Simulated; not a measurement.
# V2Ni4Pt2Sn2Hf2, r2SCAN: a self-consistent calculation at fixed positions

Program: an electronic-structure code (development build), plane waves with its own PAW datasets. The cell is a stack of two films. It was generated, and needn't be a real material.

## Input

Lengths are in Å, energies in eV and positions fractional. Keys for the starting density, mixing and convergence are left out.

```yaml
crystal:
  lattice:
    - [3.518552, -0.00988, 0.041229]
    - [1.74791, 3.916074, -0.016712]
    - [0.172616, -0.13585, 14.573842]
  atoms:
    - { symbol: V, position: [0.461565, 0.451413, 0.083755] }
    - { symbol: V, position: [0.632775, 0.103176, 0.24869] }
    - { symbol: Ni, position: [0.173612, 0.006936, 0.13989] }
    - { symbol: Ni, position: [0.362324, 0.65182, 0.306919] }
    - { symbol: Ni, position: [0.739289, 0.895058, 0.028765] }
    - { symbol: Ni, position: [0.908708, 0.539276, 0.19354] }
    - { symbol: Pt, position: [0.398853, 0.602713, 0.583977] }
    - { symbol: Pt, position: [0.734605, 0.932339, 0.886369] }
    - { symbol: Sn, position: [0.732007, 0.942628, 0.435295] }
    - { symbol: Sn, position: [0.066436, 0.264041, 0.73639] }
    - { symbol: Hf, position: [0.066874, 0.268337, 0.508999] }
    - { symbol: Hf, position: [0.406971, 0.601587, 0.810436] }
kpoints:
  mp_grid: { grid: [6, 5, 2], shift: [0.5, 0.0, 0.0] }
magnetization:
  spin_polarized: false
scf:
  occupations: { method: fermi_dirac }
  lower_state_search: "off"
hamiltonian:
  pseudopotentials: { kind: paw }
  xc: r2scan
basis:
  ecutwfc: 500
```

## Result

- Free energy: -97825.5123 eV per cell, -8152.1260 eV per atom (its zero depends on the PAW datasets)
- Energy extrapolated to zero smearing: -97825.3653 eV per cell
- Valence electrons: 214
- k-points at the start of the run: 30
- Spin: not polarised

Electrons near each atom are the smooth valence density's integral over a sphere (radii in Å: V 1.40, Ni 1.38, Pt 1.40, Sn 1.40, Hf 1.40). The spheres may overlap, only waves up to 11 Å⁻¹ are summed, and the values aren't ionic charges.

| Atom | Electrons |
|---|---|
| V 1 | 12.31 |
| V 2 | 12.40 |
| Ni 3 | 18.21 |
| Ni 4 | 17.69 |
| Ni 5 | 18.28 |
| Ni 6 | 18.21 |
| Pt 7 | 17.22 |
| Pt 8 | 17.50 |
| Sn 9 | 12.81 |
| Sn 10 | 12.69 |
| Hf 11 | 24.68 |
| Hf 12 | 24.63 |

Long-wave Fourier components of the smooth valence density, as its integral over the cell times exp(-iG·r), in electrons:

| h k l | d, Å | Re | Im |
|---|---|---|---|
| 0 0 1 | 14.569 | 8.29 | -15.6 |
| 0 0 2 | 7.284 | -5.94 | -10.5 |
| 0 0 3 | 4.856 | -50.9 | -0.06 |
| 0 1 0 | 3.921 | -6.50 | 14.9 |
| 0 1 -1 | 3.804 | 15.0 | 34.0 |
| 0 1 1 | 3.768 | 19.7 | 10.3 |
| 0 0 4 | 3.642 | 16.0 | -30.6 |
| 0 1 -2 | 3.479 | 43.8 | -19.0 |
| 0 1 2 | 3.425 | 7.99 | -2.13 |
| 1 0 0 | 3.216 | -8.06 | -4.84 |
| 1 1 0 | 3.203 | 10.4 | -1.41 |
| 1 0 1 | 3.160 | -3.51 | 13.4 |
| 1 1 1 | 3.138 | 0.35 | 30.1 |
| 1 0 -1 | 3.121 | -18.9 | 28.3 |

This state isn't known to be the ground state.
